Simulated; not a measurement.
# Sr2CuO4, LDA +U: a self-consistent calculation at fixed positions

Program: an electronic-structure code (development build), plane waves with its own PAW datasets. The cell is a known structure type with other elements put in, at an estimated volume. It was generated, and needn't be a real material.

## Input

Lengths are in Å, energies in eV and positions fractional. Keys for the starting density, mixing and convergence are left out.

```yaml
crystal:
  lattice:
    - [0.0, 3.873672, 0.0]
    - [3.873672, 0.0, 0.0]
    - [1.936836, 1.936836, -6.344564]
  atoms:
    - { symbol: Sr, position: [0.35538, 0.35538, 0.28924] }
    - { symbol: Sr, position: [0.64462, 0.64462, 0.71076] }
    - { symbol: Cu, position: [0.0, 0.0, 0.0] }
    - { symbol: O, position: [0.5, 0.0, 0.0] }
    - { symbol: O, position: [0.0, 0.5, 0.0] }
    - { symbol: O, position: [0.1579, 0.1579, 0.6842] }
    - { symbol: O, position: [0.8421, 0.8421, 0.3158] }
kpoints:
  mp_grid: { grid: [5, 5, 3], shift: [0.0, 0.0, 0.0] }
magnetization:
  spin_polarized: true
scf:
  occupations: { method: fermi_dirac }
hamiltonian:
  pseudopotentials: { kind: paw }
  xc: lda
  hubbard:
    projectors: all-electron-ortho-atomic
    sites:
      - { species: Cu, l: d, u_eff: 5.05 }
      - { species: O, l: p, u_eff: 0.0 }
    v: [{ species: [Cu, O], l: [d, p], v: 0.64, r_cut: 2.324 }]
basis:
  ecutwfc: 420
```

## Result

- Free energy: -15666.9934 eV per cell, -2238.1419 eV per atom (its zero depends on the PAW datasets)
- Energy extrapolated to zero smearing: -15666.9356 eV per cell
- Valence electrons: 63
- k-points at the start of the run: 24
- Spin: collinear, with every site's spin moment under 0.01 μB

Electrons near each atom are the smooth valence density's integral over a sphere (radii in Å: Sr 1.40, Cu 1.40, O 0.95). The spheres may overlap, only waves up to 11 Å⁻¹ are summed, and the values aren't ionic charges.

| Atom | Electrons |
|---|---|
| Sr 1 | 8.09 |
| Sr 2 | 8.09 |
| Cu 3 | 19.54 |
| O 4 | 5.58 |
| O 5 | 5.58 |
| O 6 | 5.51 |
| O 7 | 5.51 |

Long-wave Fourier components of the smooth valence density, as its integral over the cell times exp(-iG·r), in electrons:

| h k l | d, Å | Re | Im |
|---|---|---|---|
| 0 0 1 | 6.345 | 20.5 | 0.00 |
| 0 1 0 | 3.705 | 13.9 | 0.00 |
| 0 1 1 | 3.705 | 13.9 | 0.00 |
| 1 0 0 | 3.705 | 13.9 | 0.00 |
| 1 0 1 | 3.705 | 13.9 | 0.00 |
| 0 0 2 | 3.172 | 8.75 | 0.00 |
| 0 1 2 | 2.857 | 13.5 | 0.00 |
| 0 1 -1 | 2.857 | 13.5 | 0.00 |
| 1 0 2 | 2.857 | 13.5 | 0.00 |
| 1 0 -1 | 2.857 | 13.5 | 0.00 |
| 1 1 1 | 2.739 | 22.1 | 0.00 |
| 1 -1 0 | 2.739 | 22.1 | 0.00 |
| 1 1 0 | 2.515 | 0.43 | 0.00 |
| 1 1 2 | 2.515 | 0.42 | 0.00 |

This state isn't known to be the ground state.
